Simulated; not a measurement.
# Pt2Sb2, PBE: a self-consistent calculation at fixed positions

Program: an electronic-structure code (development build), plane waves with its own PAW datasets. The cell matches entry 9008912 of the Crystallography Open Database, at 0.986 times its volume per atom.

## Input

Lengths are in Å, energies in eV and positions fractional. Keys for the starting density, mixing and convergence are left out.

```yaml
crystal:
  lattice:
    - [2.055221, 3.559742, 0.0]
    - [-2.055221, 3.559742, 0.0]
    - [0.0, 0.0, 5.446087]
  atoms:
    - { symbol: Pt, position: [0.0, 0.0, 0.0] }
    - { symbol: Pt, position: [0.0, 0.0, 0.5] }
    - { symbol: Sb, position: [0.33333, 0.33334, 0.25] }
    - { symbol: Sb, position: [0.66666, 0.66667, 0.75] }
kpoints:
  mp_grid: { grid: [5, 5, 4], shift: [0.0, 0.0, 0.5] }
magnetization:
  spin_polarized: false
scf:
  occupations: { method: fermi_dirac }
  lower_state_search: "off"
hamiltonian:
  pseudopotentials: { kind: paw }
  xc: pbe
basis:
  ecutwfc: 420
```

## Result

- Free energy: -38016.4343 eV per cell, -9504.1086 eV per atom (its zero depends on the PAW datasets)
- Energy extrapolated to zero smearing: -38016.4053 eV per cell
- Valence electrons: 66
- k-points at the start of the run: 10
- Spin: not polarised

Electrons near each atom are the smooth valence density's integral over a sphere (radii in Å: Pt 1.40, Sb 1.40). The spheres may overlap, only waves up to 11 Å⁻¹ are summed, and the values aren't ionic charges.

| Atom | Electrons |
|---|---|
| Pt 1 | 17.21 |
| Pt 2 | 17.21 |
| Sb 3 | 13.21 |
| Sb 4 | 13.21 |

Long-wave Fourier components of the smooth valence density, as its integral over the cell times exp(-iG·r), in electrons:

| h k l | d, Å | Re | Im |
|---|---|---|---|
| 0 1 0 | 3.560 | 14.9 | 0.00 |
| 1 0 0 | 3.560 | 14.9 | 0.00 |
| 1 1 0 | 3.560 | 14.9 | 0.00 |
| 0 1 1 | 2.980 | -15.2 | 0.00 |
| 0 1 -1 | 2.980 | 15.2 | 0.00 |
| 1 0 1 | 2.980 | -15.2 | 0.00 |
| 1 0 -1 | 2.980 | 15.2 | 0.00 |
| 1 1 1 | 2.980 | 15.2 | 0.00 |
| 1 1 -1 | 2.980 | -15.2 | 0.00 |
| 0 0 2 | 2.723 | 3.58 | 0.00 |
| 0 1 2 | 2.163 | 20.9 | 0.00 |
| 0 1 -2 | 2.163 | 20.9 | 0.00 |
| 1 0 2 | 2.163 | 20.9 | 0.00 |
| 1 0 -2 | 2.163 | 20.9 | 0.00 |

This state isn't known to be the ground state.
